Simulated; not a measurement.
# Bi2Ni2Sm, a composed functional: a self-consistent calculation at fixed positions

Program: an electronic-structure code (development build), plane waves with its own PAW datasets. The cell is a known structure type with other elements put in, then strained and with its atoms displaced. It was generated, and needn't be a real material.

## Input

Lengths are in Å, energies in eV and positions fractional. Keys for the starting density, mixing and convergence are left out.

```yaml
crystal:
  lattice:
    - [0.029026, 4.33412, 0.092231]
    - [4.231128, 0.029026, -0.06036]
    - [2.199546, 2.075424, -4.807791]
  atoms:
    - { symbol: Bi, position: [0.365967, 0.377885, 0.253154] }
    - { symbol: Bi, position: [0.624736, 0.624144, 0.757677] }
    - { symbol: Ni, position: [0.757566, 0.249507, 0.496802] }
    - { symbol: Ni, position: [0.248422, 0.740994, 0.501313] }
    - { symbol: Sm, position: [0.998309, 0.992531, 0.001888] }
kpoints:
  mp_grid: { grid: [5, 5, 4], shift: [0.5, 0.5, 0.0] }
magnetization:
  spin_polarized: false
scf:
  occupations: { method: fermi_dirac, width: 0.0786 }
  lower_state_search: "off"
hamiltonian:
  pseudopotentials: { kind: paw }
  xc: { exchange: b88, correlation: lda }
basis:
  ecutwfc: 420
```

## Result

- Free energy: -45171.2604 eV per cell, -9034.2521 eV per atom (its zero depends on the PAW datasets)
- Energy extrapolated to zero smearing: -45171.1602 eV per cell
- Valence electrons: 82
- k-points at the start of the run: 51
- Spin: not polarised

Electrons near each atom are the smooth valence density's integral over a sphere (radii in Å: Bi 1.40, Ni 1.38, Sm 1.40). The spheres may overlap, only waves up to 11 Å⁻¹ are summed, and the values aren't ionic charges.

| Atom | Electrons |
|---|---|
| Bi 1 | 13.59 |
| Bi 2 | 13.57 |
| Ni 3 | 18.12 |
| Ni 4 | 18.12 |
| Sm 5 | 13.90 |

Long-wave Fourier components of the smooth valence density, as its integral over the cell times exp(-iG·r), in electrons:

| h k l | d, Å | Re | Im |
|---|---|---|---|
| 0 0 1 | 4.819 | -19.6 | -0.35 |
| 1 0 0 | 4.016 | -2.15 | -0.31 |
| 0 1 1 | 3.915 | -3.02 | 0.97 |
| 1 0 1 | 3.887 | -4.38 | 0.06 |
| 0 1 0 | 3.832 | -4.31 | 0.57 |
| 1 1 1 | 3.048 | -2.72 | -0.24 |
| 1 -1 0 | 3.004 | -2.93 | 1.59 |
| 1 0 -1 | 2.636 | 16.3 | 0.81 |
| 1 -1 -1 | 2.610 | 32.7 | -1.61 |
| 0 1 2 | 2.595 | 16.7 | -0.51 |
| 1 1 0 | 2.587 | 32.6 | 0.70 |
| 1 1 2 | 2.565 | 33.1 | 0.81 |
| 1 0 2 | 2.528 | 15.8 | -0.43 |
| 0 1 -1 | 2.523 | 17.0 | 0.70 |

This state isn't known to be the ground state.
